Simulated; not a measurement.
# Ni4Si12Y4, PBE: a self-consistent calculation at fixed positions

Program: an electronic-structure code (development build), plane waves with its own PAW datasets. The cell is a slab in vacuum. It was generated, and needn't be a real material.

## Input

Lengths are in Å, energies in eV and positions fractional. Keys for the starting density, mixing and convergence are left out.

```yaml
crystal:
  lattice:
    - [4.024468, 0.0, 0.0]
    - [-1.887561, 10.781853, 0.0]
    - [0.0, 0.0, 19.254239]
  atoms:
    - { symbol: Ni, position: [0.611855, 0.226938, 0.055037] }
    - { symbol: Ni, position: [0.630285, 0.22946, 0.268926] }
    - { symbol: Si, position: [0.558919, 0.12329, 0.16151] }
    - { symbol: Si, position: [0.574982, 0.12443, 0.377722] }
    - { symbol: "Y", position: [0.167375, 0.329661, 0.158792] }
    - { symbol: "Y", position: [0.172605, 0.332444, 0.37583] }
    - { symbol: Si, position: [0.064792, 0.119759, 0.053175] }
    - { symbol: Si, position: [0.062737, 0.117164, 0.266292] }
    - { symbol: Si, position: [0.291085, 0.572315, 0.053879] }
    - { symbol: Si, position: [0.288698, 0.566957, 0.268605] }
    - { symbol: Ni, position: [0.403588, 0.787662, 0.052878] }
    - { symbol: Ni, position: [0.395844, 0.786267, 0.269101] }
    - { symbol: Si, position: [0.725261, 0.450167, 0.054446] }
    - { symbol: Si, position: [0.724761, 0.448388, 0.270907] }
    - { symbol: "Y", position: [0.827364, 0.65349, 0.161261] }
    - { symbol: "Y", position: [0.836226, 0.657107, 0.377872] }
    - { symbol: Si, position: [0.454355, 0.890841, 0.160127] }
    - { symbol: Si, position: [0.466071, 0.8914, 0.376802] }
    - { symbol: Si, position: [0.923818, 0.878987, 0.052981] }
    - { symbol: Si, position: [0.94877, 0.878447, 0.267986] }
kpoints:
  mp_grid: { grid: [5, 2, 1], shift: [0.5, 0.0, 0.0] }
magnetization:
  spin_polarized: false
scf:
  occupations: { method: fermi_dirac }
  lower_state_search: "off"
hamiltonian:
  pseudopotentials: { kind: paw }
  xc: pbe
basis:
  ecutwfc: 420
```

## Result

- Free energy: -46386.9039 eV per cell, -2319.3452 eV per atom (its zero depends on the PAW datasets)
- Energy extrapolated to zero smearing: -46386.7037 eV per cell
- Valence electrons: 164
- k-points at the start of the run: 6
- Spin: not polarised

Electrons near each atom are the smooth valence density's integral over a sphere (radii in Å: Ni 1.38, Si 1.40, Y 1.40). The spheres may overlap, only waves up to 11 Å⁻¹ are summed, and the values aren't ionic charges.

| Atom | Electrons |
|---|---|
| Ni 1 | 17.77 |
| Ni 2 | 18.04 |
| Si 3 | 3.35 |
| Si 4 | 3.12 |
| Y 5 | 8.87 |
| Y 6 | 8.79 |
| Si 7 | 3.17 |
| Si 8 | 3.27 |
| Si 9 | 3.35 |
| Si 10 | 3.51 |
| Ni 11 | 17.88 |
| Ni 12 | 18.11 |
| Si 13 | 3.33 |
| Si 14 | 3.51 |
| Y 15 | 8.87 |
| Y 16 | 8.76 |
| Si 17 | 3.25 |
| Si 18 | 3.06 |
| Si 19 | 3.32 |
| Si 20 | 3.40 |

Long-wave Fourier components of the smooth valence density, as its integral over the cell times exp(-iG·r), in electrons:

| h k l | d, Å | Re | Im |
|---|---|---|---|
| 0 0 1 | 19.254 | 37.1 | -113 |
| 0 1 0 | 10.782 | -0.53 | -1.14 |
| 0 0 2 | 9.627 | -20.6 | -16.5 |
| 0 1 1 | 9.407 | 3.97 | 1.72 |
| 0 1 -1 | 9.407 | 6.36 | -1.56 |
| 0 1 2 | 7.181 | 1.10 | -1.93 |
| 0 1 -2 | 7.181 | 2.15 | 3.24 |
| 0 0 3 | 6.418 | 32.7 | -16.3 |
| 0 1 3 | 5.515 | 4.71 | 4.93 |
| 0 1 -3 | 5.515 | 6.41 | -3.32 |
| 0 2 0 | 5.391 | -66.0 | 3.50 |
| 0 2 1 | 5.191 | -18.0 | 46.9 |
| 0 2 -1 | 5.191 | -22.4 | -43.1 |
| 0 0 4 | 4.814 | 12.4 | -43.2 |

This state isn't known to be the ground state.
